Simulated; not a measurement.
# Dy2Ag3, r2SCAN: a self-consistent calculation at fixed positions

Program: an electronic-structure code (development build), plane waves with its own PAW datasets. The cell is a crystal's, with a point defect. It was generated, and needn't be a real material.

## Input

Lengths are in Å, energies in eV and positions fractional. Keys for the starting density, mixing and convergence are left out.

```yaml
crystal:
  lattice:
    - [-0.033413, 7.091638, -0.056564]
    - [3.521059, -0.016706, 0.002429]
    - [1.749146, 1.799834, -4.513254]
  atoms:
    - { symbol: Dy, position: [0.984324, 0.997417, 0.971706] }
    - { symbol: Dy, position: [0.486108, 0.018757, 0.014269] }
    - { symbol: Ag, position: [0.157507, 0.311925, 0.370666] }
    - { symbol: Ag, position: [0.683, 0.345613, 0.326856] }
    - { symbol: Ag, position: [0.837761, 0.667023, 0.632396] }
kpoints:
  mp_grid: { grid: [3, 6, 4], shift: [0.5, 0.0, 0.0] }
magnetization:
  spin_polarized: false
scf:
  occupations: { method: fermi_dirac }
  lower_state_search: standard
hamiltonian:
  pseudopotentials: { kind: paw }
  xc: r2scan
basis:
  ecutwfc: 500
```

## Result

- Free energy: -44038.6546 eV per cell, -8807.7309 eV per atom (its zero depends on the PAW datasets)
- Energy extrapolated to zero smearing: -44038.3300 eV per cell
- Valence electrons: 97
- k-points at the start of the run: 38
- Spin: not polarised

Electrons near each atom are the smooth valence density's integral over a sphere (radii in Å: Dy 1.40, Ag 1.40). The spheres may overlap, only waves up to 11 Å⁻¹ are summed, and the values aren't ionic charges.

| Atom | Electrons |
|---|---|
| Dy 1 | 18.00 |
| Dy 2 | 17.88 |
| Ag 3 | 18.24 |
| Ag 4 | 18.26 |
| Ag 5 | 18.31 |

Long-wave Fourier components of the smooth valence density, as its integral over the cell times exp(-iG·r), in electrons:

| h k l | d, Å | Re | Im |
|---|---|---|---|
| 1 0 0 | 6.562 | 11.5 | 16.3 |
| 1 0 1 | 4.616 | -15.9 | 3.34 |
| 0 0 1 | 4.500 | 2.59 | -12.4 |
| 2 0 1 | 3.317 | 11.0 | 18.5 |
| 2 0 0 | 3.281 | 5.89 | -5.38 |
| 0 1 0 | 3.280 | 7.21 | -13.2 |
| 0 1 1 | 3.277 | 10.3 | 11.1 |
| 1 0 -1 | 3.190 | -1.21 | -13.4 |
| 1 -1 0 | 3.122 | 7.01 | -13.3 |
| 1 1 1 | 3.098 | 6.93 | -3.78 |
| 1 -1 -1 | 2.790 | -10.9 | -4.42 |
| 1 1 0 | 2.777 | -11.9 | -2.30 |
| 2 -1 0 | 2.510 | 53.8 | 2.95 |
| 2 1 1 | 2.487 | 52.8 | 3.07 |

This state isn't known to be the ground state.
